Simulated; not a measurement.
# GaTb, a composed functional: a self-consistent calculation at fixed positions

Program: an electronic-structure code (development build), plane waves with its own PAW datasets. The cell is a known structure type with other elements put in, then strained and with its atoms displaced. It was generated, and needn't be a real material.

## Input

Lengths are in Å, energies in eV and positions fractional. Keys for the starting density, mixing and convergence are left out.

```yaml
crystal:
  lattice:
    - [3.561637, -0.050318, 0.051107]
    - [-0.050318, 3.593849, 0.001969]
    - [0.051107, 0.001969, 3.60618]
  atoms:
    - { symbol: Ga, position: [0.048244, 0.958405, 0.924971] }
    - { symbol: Tb, position: [0.53265, 0.53704, 0.510663] }
kpoints:
  mp_grid: { grid: [5, 5, 5], shift: [0.0, 0.5, 0.0] }
magnetization:
  spin_polarized: false
scf:
  occupations: { method: fermi_dirac, width: 0.1238 }
  lower_state_search: "off"
hamiltonian:
  pseudopotentials: { kind: paw }
  xc: { exchange: pbe, correlation: lyp }
basis:
  ecutwfc: 420
```

## Result

- Free energy: -13714.4997 eV per cell, -6857.2498 eV per atom (its zero depends on the PAW datasets)
- Energy extrapolated to zero smearing: -13714.0653 eV per cell
- Valence electrons: 32
- k-points at the start of the run: 63
- Spin: not polarised

Electrons near each atom are the smooth valence density's integral over a sphere (radii in Å: Ga 1.40, Tb 1.40). The spheres may overlap, only waves up to 11 Å⁻¹ are summed, and the values aren't ionic charges.

| Atom | Electrons |
|---|---|
| Ga 1 | 12.07 |
| Tb 2 | 16.96 |

Long-wave Fourier components of the smooth valence density, as its integral over the cell times exp(-iG·r), in electrons:

| h k l | d, Å | Re | Im |
|---|---|---|---|
| 0 0 1 | 3.605 | -4.25 | 5.49 |
| 0 1 0 | 3.593 | -3.15 | 5.67 |
| 1 0 0 | 3.559 | -3.32 | -0.32 |
| 1 0 1 | 2.570 | 18.0 | -1.35 |
| 1 -1 0 | 2.565 | 17.2 | -4.16 |
| 0 1 1 | 2.547 | 15.8 | 2.53 |
| 0 1 -1 | 2.543 | 18.0 | -3.39 |
| 1 0 -1 | 2.498 | 15.6 | -7.05 |
| 1 1 0 | 2.494 | 17.1 | -4.55 |
| 1 -1 1 | 2.109 | -1.23 | -0.34 |
| 1 1 1 | 2.071 | -0.76 | 6.90 |
| 1 -1 -1 | 2.071 | -4.57 | -6.84 |
| 1 1 -1 | 2.031 | -1.37 | -0.52 |
| 0 0 2 | 1.802 | 10.3 | 4.23 |

This state isn't known to be the ground state.
